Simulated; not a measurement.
# NbO3Sr, PBE: a self-consistent calculation at fixed positions

Program: an electronic-structure code (development build), plane waves with its own PAW datasets. The cell is a known structure type with other elements put in, at an estimated volume. It was generated, and needn't be a real material.

## Input

Lengths are in Å, energies in eV and positions fractional. Keys for the starting density, mixing and convergence are left out.

```yaml
crystal:
  lattice:
    - [4.16030094, 0.0, 0.0]
    - [0.0, 4.16030094, 0.0]
    - [0.0, 0.0, 4.16030094]
  atoms:
    - { symbol: Nb, position: [0.0, 0.0, 0.0], spin: 1.0 }
    - { symbol: O, position: [0.5, 0.0, 0.0] }
    - { symbol: O, position: [0.0, 0.5, 0.0] }
    - { symbol: O, position: [0.0, 0.0, 0.5] }
    - { symbol: Sr, position: [0.5, 0.5, 0.5] }
kpoints:
  mp_grid: { grid: [4, 4, 4], shift: [0.5, 0.5, 0.5] }
magnetization:
  spin_polarized: true
scf:
  occupations: { method: gaussian, width: 0.023 }
hamiltonian:
  pseudopotentials: { kind: paw }
  xc: pbe
basis:
  ecutwfc: 420
```

## Result

- Free energy: -9805.3484 eV per cell, -1961.0697 eV per atom (its zero depends on the PAW datasets)
- Energy extrapolated to zero smearing: -9805.3476 eV per cell
- Valence electrons: 41
- k-points at the start of the run: 4
- Spin: collinear
- Total spin moment of the cell: about 0.5 μB

Electrons near each atom are the smooth valence density's integral over a sphere (radii in Å: Nb 1.40, O 0.95, Sr 1.40). The spheres may overlap, only waves up to 11 Å⁻¹ are summed, and the values aren't ionic charges. The spin moments are the program's own, from other spheres that don't overlap.

| Atom | Electrons | Spin moment, μB |
|---|---|---|
| Nb 1 | 11.65 | 0.25 |
| O 2 | 5.69 | 0.00 |
| O 3 | 5.69 | 0.00 |
| O 4 | 5.69 | 0.00 |
| Sr 5 | 7.96 | 0.00 |

Long-wave Fourier components of the smooth valence density, as its integral over the cell times exp(-iG·r), in electrons:

| h k l | d, Å | Re | Im |
|---|---|---|---|
| 0 0 1 | 4.160 | 7.81 | 0.00 |
| 0 1 0 | 4.160 | 7.81 | 0.00 |
| 1 0 0 | 4.160 | 7.81 | 0.00 |
| 0 1 1 | 2.942 | 6.58 | 0.00 |
| 0 1 -1 | 2.942 | 6.58 | 0.00 |
| 1 0 1 | 2.942 | 6.58 | 0.00 |
| 1 0 -1 | 2.942 | 6.58 | 0.00 |
| 1 1 0 | 2.942 | 6.58 | 0.00 |
| 1 -1 0 | 2.942 | 6.58 | 0.00 |
| 1 1 1 | 2.402 | -9.60 | 0.00 |
| 1 1 -1 | 2.402 | -9.60 | 0.00 |
| 1 -1 1 | 2.402 | -9.60 | 0.00 |
| 1 -1 -1 | 2.402 | -9.60 | 0.00 |
| 0 0 2 | 2.080 | 16.1 | 0.00 |

This state isn't known to be the ground state.
